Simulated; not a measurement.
# V2Er, PBE: a self-consistent calculation at fixed positions

Program: an electronic-structure code (development build), plane waves with its own PAW datasets. The cell is a known structure type with other elements put in, at an estimated volume. It was generated, and needn't be a real material.

## Input

Lengths are in Å, energies in eV and positions fractional. Keys for the starting density, mixing and convergence are left out.

```yaml
crystal:
  lattice:
    - [0.0, 4.01537589, 0.0]
    - [4.01537589, 0.0, 0.0]
    - [2.00768795, 2.00768795, -4.91239676]
  atoms:
    - { symbol: V, position: [0.75, 0.25, 0.5], spin: 2.0 }
    - { symbol: V, position: [0.25, 0.75, 0.5], spin: -2.0 }
    - { symbol: Er, position: [0.0, 0.0, 0.0], spin: 3.0 }
kpoints:
  mp_grid: { grid: [5, 5, 4], shift: [0.5, 0.5, 0.5] }
magnetization:
  spin_polarized: true
scf:
  occupations: { method: fermi_dirac, width: 0.0485 }
hamiltonian:
  pseudopotentials: { kind: paw }
  xc: pbe
basis:
  ecutwfc: 420
```

## Result

- Free energy: -17909.0978 eV per cell, -5969.6993 eV per atom (its zero depends on the PAW datasets)
- Energy extrapolated to zero smearing: -17909.0675 eV per cell
- Valence electrons: 48
- k-points at the start of the run: 30
- Spin: collinear
- Total spin moment of the cell: about 2.7 μB

Electrons near each atom are the smooth valence density's integral over a sphere (radii in Å: V 1.40, Er 1.40). The spheres may overlap, only waves up to 11 Å⁻¹ are summed, and the values aren't ionic charges. The spin moments are the program's own, from other spheres that don't overlap.

| Atom | Electrons | Spin moment, μB |
|---|---|---|
| V 1 | 11.88 | 2.27 |
| V 2 | 11.88 | -2.23 |
| Er 3 | 19.88 | 2.60 |

Long-wave Fourier components of the smooth valence density, as its integral over the cell times exp(-iG·r), in electrons:

| h k l | d, Å | Re | Im |
|---|---|---|---|
| 0 0 1 | 4.912 | -3.37 | 0.00 |
| 0 1 0 | 3.717 | 16.3 | 0.00 |
| 0 1 1 | 3.717 | 16.3 | 0.00 |
| 1 0 0 | 3.717 | 16.3 | 0.00 |
| 1 0 1 | 3.717 | 16.3 | 0.00 |
| 1 1 1 | 2.839 | -1.79 | 0.00 |
| 1 -1 0 | 2.839 | -1.79 | 0.00 |
| 0 1 -1 | 2.538 | 12.8 | 0.00 |
| 1 0 -1 | 2.538 | 12.8 | 0.00 |
| 0 1 2 | 2.538 | 12.7 | 0.00 |
| 1 0 2 | 2.538 | 12.7 | 0.00 |
| 1 1 0 | 2.458 | 26.7 | 0.00 |
| 1 1 2 | 2.458 | 26.7 | 0.00 |
| 1 -1 1 | 2.458 | 26.7 | 0.00 |

This state isn't known to be the ground state. An open f shell has many self-consistent states, and a run often ends in a higher one.
